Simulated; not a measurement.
# CoSe4SnCu2, a composed functional: a self-consistent calculation at fixed positions

Program: an electronic-structure code (development build), plane waves with its own PAW datasets. The cell is strained, with displaced atoms. It was generated, and needn't be a real material.

## Input

Lengths are in Å, energies in eV and positions fractional. Keys for the starting density, mixing and convergence are left out.

```yaml
crystal:
  lattice:
    - [0.047825, 5.683984, 0.062962]
    - [5.711292, 0.047825, 0.057373]
    - [2.82229, 2.803057, -5.541766]
  atoms:
    - { symbol: Co, position: [0.002144, 0.989052, 0.993896] }
    - { symbol: Se, position: [0.382376, 0.342419, 0.757488] }
    - { symbol: Se, position: [0.611641, 0.078695, 0.268927] }
    - { symbol: Se, position: [0.889251, 0.928743, 0.714404] }
    - { symbol: Se, position: [0.095667, 0.654708, 0.26848] }
    - { symbol: Sn, position: [0.50496, 0.504775, 0.986255] }
    - { symbol: Cu, position: [0.763276, 0.243948, 0.472521] }
    - { symbol: Cu, position: [0.261275, 0.690448, 0.515938] }
kpoints:
  mp_grid: { grid: [3, 2, 2], shift: [0, 0, 0] }
magnetization:
  spin_polarized: false
scf:
  occupations: { method: fermi_dirac, width: 0.052 }
hamiltonian:
  pseudopotentials: { kind: paw }
  xc: { exchange: pbe, correlation: pbe, exx: { coeff: 0.167 } }
basis:
  ecutwfc: 420
```

## Result

The hybrid ran on the mesh above. Its free energy and density were then corrected to a 4×4×3 mesh, by adding the change that a PBE run showed between the two meshes.

- Free energy: -46280.6887 eV per cell, -5785.0861 eV per atom (its zero depends on the PAW datasets)
- Valence electrons: 133
- k-points at the start of the run: 8
- Spin: not polarised

Electrons near each atom are the smooth valence density's integral over a sphere (radii in Å: Co 1.39, Se 1.40, Sn 1.40, Cu 1.40). The spheres may overlap, only waves up to 11 Å⁻¹ are summed, and the values aren't ionic charges.

| Atom | Electrons |
|---|---|
| Co 1 | 16.56 |
| Se 2 | 15.24 |
| Se 3 | 15.06 |
| Se 4 | 15.13 |
| Se 5 | 15.13 |
| Sn 6 | 12.20 |
| Cu 7 | 18.72 |
| Cu 8 | 18.64 |

Long-wave Fourier components of the smooth valence density, as its integral over the cell times exp(-iG·r), in electrons:

| h k l | d, Å | Re | Im |
|---|---|---|---|
| 0 0 1 | 5.600 | -13.4 | 0.14 |
| 0 1 0 | 5.129 | 7.58 | -0.52 |
| 1 0 0 | 5.113 | 5.48 | 0.81 |
| 0 1 1 | 5.046 | 11.9 | -0.95 |
| 1 0 1 | 5.023 | 7.32 | -3.64 |
| 1 1 1 | 4.061 | -8.25 | -0.90 |
| 1 -1 0 | 3.995 | -6.38 | 5.79 |
| 1 1 0 | 3.336 | 50.5 | 48.5 |
| 1 -1 -1 | 3.255 | 52.6 | -55.9 |
| 1 -1 1 | 3.250 | 48.6 | 36.0 |
| 1 1 2 | 3.242 | 50.7 | -36.5 |
| 0 1 -1 | 3.154 | 1.83 | 0.79 |
| 1 0 -1 | 3.152 | -3.40 | -0.65 |
| 0 1 2 | 3.096 | 3.21 | -1.44 |

This state isn't known to be the ground state.
